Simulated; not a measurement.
# Sr2ZnN2, r2SCAN: a self-consistent calculation at fixed positions

Program: an electronic-structure code (development build), plane waves with its own PAW datasets. The cell is strained, with displaced atoms. It was generated, and needn't be a real material.

## Input

Lengths are in Å, energies in eV and positions fractional. Keys for the starting density, mixing and convergence are left out.

```yaml
crystal:
  lattice:
    - [0.024405, 3.929987, -0.150261]
    - [3.753291, 0.024405, -0.087302]
    - [2.035246, 2.22917, -6.752071]
  atoms:
    - { symbol: Sr, position: [0.366457, 0.330294, 0.335658] }
    - { symbol: Sr, position: [0.675074, 0.647929, 0.691364] }
    - { symbol: Zn, position: [0.981081, 0.071337, 0.993734] }
    - { symbol: "N", position: [0.148262, 0.143074, 0.683837] }
    - { symbol: "N", position: [0.842788, 0.867149, 0.310307] }
kpoints:
  mp_grid: { grid: [5, 5, 3], shift: [0.0, 0.5, 0.5] }
magnetization:
  spin_polarized: false
scf:
  occupations: { method: fermi_dirac }
  lower_state_search: "off"
hamiltonian:
  pseudopotentials: { kind: paw }
  xc: r2scan
basis:
  ecutwfc: 500
```

## Result

- Free energy: -11207.8400 eV per cell, -2241.5680 eV per atom (its zero depends on the PAW datasets)
- Energy extrapolated to zero smearing: -11207.8375 eV per cell
- Valence electrons: 42
- k-points at the start of the run: 38
- Spin: not polarised

Electrons near each atom are the smooth valence density's integral over a sphere (radii in Å: Sr 1.40, Zn 1.40, N 1.02). The spheres may overlap, only waves up to 11 Å⁻¹ are summed, and the values aren't ionic charges.

| Atom | Electrons |
|---|---|
| Sr 1 | 8.19 |
| Sr 2 | 8.13 |
| Zn 3 | 11.27 |
| N 4 | 4.72 |
| N 5 | 4.65 |

Long-wave Fourier components of the smooth valence density, as the integral over the cell of the density times exp(-iG·r), in electrons:

| h k l | d, Å | Re | Im |
|---|---|---|---|
| 0 0 1 | 6.614 | -0.04 | 0.93 |
| 1 0 1 | 3.840 | 8.08 | 2.98 |
| 1 0 0 | 3.684 | 7.50 | 2.05 |
| 0 1 1 | 3.651 | 6.27 | -3.60 |
| 0 1 0 | 3.567 | 7.41 | -4.60 |
| 0 0 2 | 3.307 | -3.18 | 1.56 |
| 1 0 2 | 3.047 | 10.4 | -1.58 |
| 0 1 2 | 2.922 | 9.89 | -3.95 |
| 1 0 -1 | 2.826 | 10.3 | 0.20 |
| 0 1 -1 | 2.796 | 9.35 | -2.19 |
| 1 1 1 | 2.724 | 22.0 | -3.37 |
| 1 -1 0 | 2.697 | 20.8 | 3.08 |
| 1 1 2 | 2.598 | 0.70 | -1.13 |
| 1 -1 1 | 2.515 | 1.19 | 5.12 |

This state isn't known to be the ground state.
